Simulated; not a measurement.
# H2Ti4Se8, a composed functional: a self-consistent calculation at fixed positions

Program: an electronic-structure code (development build), plane waves with its own PAW datasets. The cell is a known structure type with other elements put in, at an estimated volume. It was generated, and needn't be a real material.

## Input

Lengths are in Å, energies in eV and positions fractional. Keys for the starting density, mixing and convergence are left out.

```yaml
crystal:
  lattice:
    - [0.0, 5.19367, 5.19367]
    - [5.19367, 0.0, 5.19367]
    - [5.19367, 5.19367, 0.0]
  atoms:
    - { symbol: H, position: [0.125, 0.125, 0.125] }
    - { symbol: H, position: [0.875, 0.875, 0.875] }
    - { symbol: Ti, position: [0.5, 0.5, 0.5] }
    - { symbol: Ti, position: [0.0, 0.5, 0.5] }
    - { symbol: Ti, position: [0.5, 0.5, 0.0] }
    - { symbol: Ti, position: [0.5, 0.0, 0.5] }
    - { symbol: Se, position: [0.25525, 0.25525, 0.25525] }
    - { symbol: Se, position: [0.26575, 0.74475, 0.74475] }
    - { symbol: Se, position: [0.25525, 0.25525, 0.73425] }
    - { symbol: Se, position: [0.74475, 0.26575, 0.74475] }
    - { symbol: Se, position: [0.73425, 0.25525, 0.25525] }
    - { symbol: Se, position: [0.74475, 0.74475, 0.74475] }
    - { symbol: Se, position: [0.25525, 0.73425, 0.25525] }
    - { symbol: Se, position: [0.74475, 0.74475, 0.26575] }
kpoints:
  mp_grid: { grid: [3, 3, 3], shift: [0.0, 0.0, 0.0] }
magnetization:
  spin_polarized: false
scf:
  occupations: { method: gaussian, width: 0.014 }
  lower_state_search: "off"
hamiltonian:
  pseudopotentials: { kind: paw }
  xc: { exchange: slater, correlation: pbe }
basis:
  ecutwfc: 420
```

## Result

- Free energy: -52510.5000 eV per cell, -3750.7500 eV per atom (its zero depends on the PAW datasets)
- Energy extrapolated to zero smearing: -52510.4969 eV per cell
- Valence electrons: 178
- k-points at the start of the run: 4
- Spin: not polarised

Electrons near each atom are the smooth valence density's integral over a sphere (radii in Å: H 0.66, Ti 1.40, Se 1.40). The spheres may overlap, only waves up to 11 Å⁻¹ are summed, and the values aren't ionic charges.

| Atom | Electrons |
|---|---|
| H 1 | 0.38 |
| H 2 | 0.38 |
| Ti 3 | 11.03 |
| Ti 4 | 11.03 |
| Ti 5 | 11.03 |
| Ti 6 | 11.03 |
| Se 7 | 14.99 |
| Se 8 | 14.99 |
| Se 9 | 14.99 |
| Se 10 | 14.99 |
| Se 11 | 14.99 |
| Se 12 | 14.99 |
| Se 13 | 14.99 |
| Se 14 | 14.99 |

Long-wave Fourier components of the smooth valence density, as its integral over the cell times exp(-iG·r), in electrons:

| h k l | d, Å | Re | Im |
|---|---|---|---|
| 0 0 1 | 5.997 | -25.0 | 0.00 |
| 0 1 0 | 5.997 | -25.0 | 0.00 |
| 1 0 0 | 5.997 | -25.0 | 0.00 |
| 1 1 1 | 5.997 | 25.0 | 0.00 |
| 1 2 1 | 3.672 | -1.65 | 0.00 |
| 2 1 1 | 3.672 | -1.65 | 0.00 |
| 0 1 -1 | 3.672 | 1.65 | 0.00 |
| 1 0 -1 | 3.672 | 1.65 | 0.00 |
| 1 1 2 | 3.672 | -1.65 | 0.00 |
| 1 -1 0 | 3.672 | 1.65 | 0.00 |
| 0 1 2 | 3.132 | -14.1 | 0.00 |
| 0 2 1 | 3.132 | -14.1 | 0.00 |
| 1 0 2 | 3.132 | -14.1 | 0.00 |
| 1 1 -1 | 3.132 | 14.1 | 0.00 |

This state isn't known to be the ground state.
